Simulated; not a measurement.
# Pr4Fe8, PBE: a self-consistent calculation at fixed positions

Program: an electronic-structure code (development build), plane waves with its own PAW datasets. The cell matches entry 1523021 of the Crystallography Open Database, at 1.003 times its volume per atom.

## Input

Lengths are in Å, energies in eV and positions fractional. Keys for the starting density, mixing and convergence are left out.

```yaml
crystal:
  lattice:
    - [0.0, 3.85929465, 3.85929465]
    - [7.7185893, 0.0, 7.7185893]
    - [3.85929465, 3.85929465, 0.0]
  atoms:
    - { symbol: Pr, position: [0.0, 0.0, 0.0], spin: 2.0 }
    - { symbol: Pr, position: [0.0, 0.5, 0.0], spin: -2.0 }
    - { symbol: Pr, position: [0.25, 0.125, 0.25], spin: 2.0 }
    - { symbol: Pr, position: [0.25, 0.625, 0.25], spin: -2.0 }
    - { symbol: Fe, position: [0.625, 0.3125, 0.625], spin: 4.0 }
    - { symbol: Fe, position: [0.625, 0.8125, 0.625], spin: -4.0 }
    - { symbol: Fe, position: [0.125, 0.3125, 0.625], spin: 4.0 }
    - { symbol: Fe, position: [0.125, 0.8125, 0.625], spin: -4.0 }
    - { symbol: Fe, position: [0.625, 0.3125, 0.125], spin: 4.0 }
    - { symbol: Fe, position: [0.625, 0.8125, 0.125], spin: -4.0 }
    - { symbol: Fe, position: [0.625, 0.0625, 0.625], spin: 4.0 }
    - { symbol: Fe, position: [0.625, 0.5625, 0.625], spin: -4.0 }
kpoints:
  mp_grid: { grid: [4, 2, 4], shift: [0.0, 0.0, 0.0] }
magnetization:
  spin_polarized: true
scf:
  occupations: { method: fermi_dirac, width: 0.0154 }
hamiltonian:
  pseudopotentials: { kind: paw }
  xc: pbe
basis:
  ecutwfc: 420
```

## Result

- Free energy: -63581.1625 eV per cell, -5298.4302 eV per atom (its zero depends on the PAW datasets)
- Energy extrapolated to zero smearing: -63581.1517 eV per cell
- Valence electrons: 180
- k-points at the start of the run: 20 (the crystal's symmetry wasn't imposed)
- Spin: collinear
- Total spin moment of the cell: about -7.0 μB

Electrons near each atom are the smooth valence density's integral over a sphere (radii in Å: Pr 1.40, Fe 1.40). The spheres may overlap, only waves up to 11 Å⁻¹ are summed, and the values aren't ionic charges. The spin moments are the program's own, from other spheres that don't overlap.

| Atom | Electrons | Spin moment, μB |
|---|---|---|
| Pr 1 | 10.53 | 2.49 |
| Pr 2 | 10.53 | 2.49 |
| Pr 3 | 10.53 | 2.49 |
| Pr 4 | 10.53 | 2.49 |
| Fe 5 | 15.41 | -2.45 |
| Fe 6 | 15.41 | -2.45 |
| Fe 7 | 15.41 | -2.45 |
| Fe 8 | 15.41 | -2.45 |
| Fe 9 | 15.41 | -2.45 |
| Fe 10 | 15.41 | -2.45 |
| Fe 11 | 15.41 | -2.45 |
| Fe 12 | 15.41 | -2.46 |

Long-wave Fourier components of the smooth valence density, as its integral over the cell times exp(-iG·r), in electrons:

| h k l | d, Å | Re | Im |
|---|---|---|---|
| 0 0 1 | 4.456 | -21.3 | 21.2 |
| 0 2 0 | 4.456 | -21.2 | 21.3 |
| 1 0 0 | 4.456 | -21.3 | 21.2 |
| 1 2 1 | 4.456 | -21.2 | -21.3 |
| 0 2 -1 | 2.729 | 19.4 | 0.02 |
| 1 0 -1 | 2.729 | 19.4 | 0.00 |
| 1 2 2 | 2.729 | 19.4 | -0.02 |
| 1 4 1 | 2.729 | 19.4 | 0.00 |
| 1 -2 0 | 2.729 | 19.4 | -0.02 |
| 2 2 1 | 2.729 | 19.4 | -0.02 |
| 1 2 -1 | 2.327 | 34.2 | -34.2 |
| 1 4 0 | 2.327 | 34.2 | 34.2 |
| 1 4 2 | 2.327 | 34.2 | -34.2 |
| 2 2 0 | 2.327 | 34.2 | 34.2 |

This state isn't known to be the ground state. An open f shell has many self-consistent states, and a run often ends in a higher one.
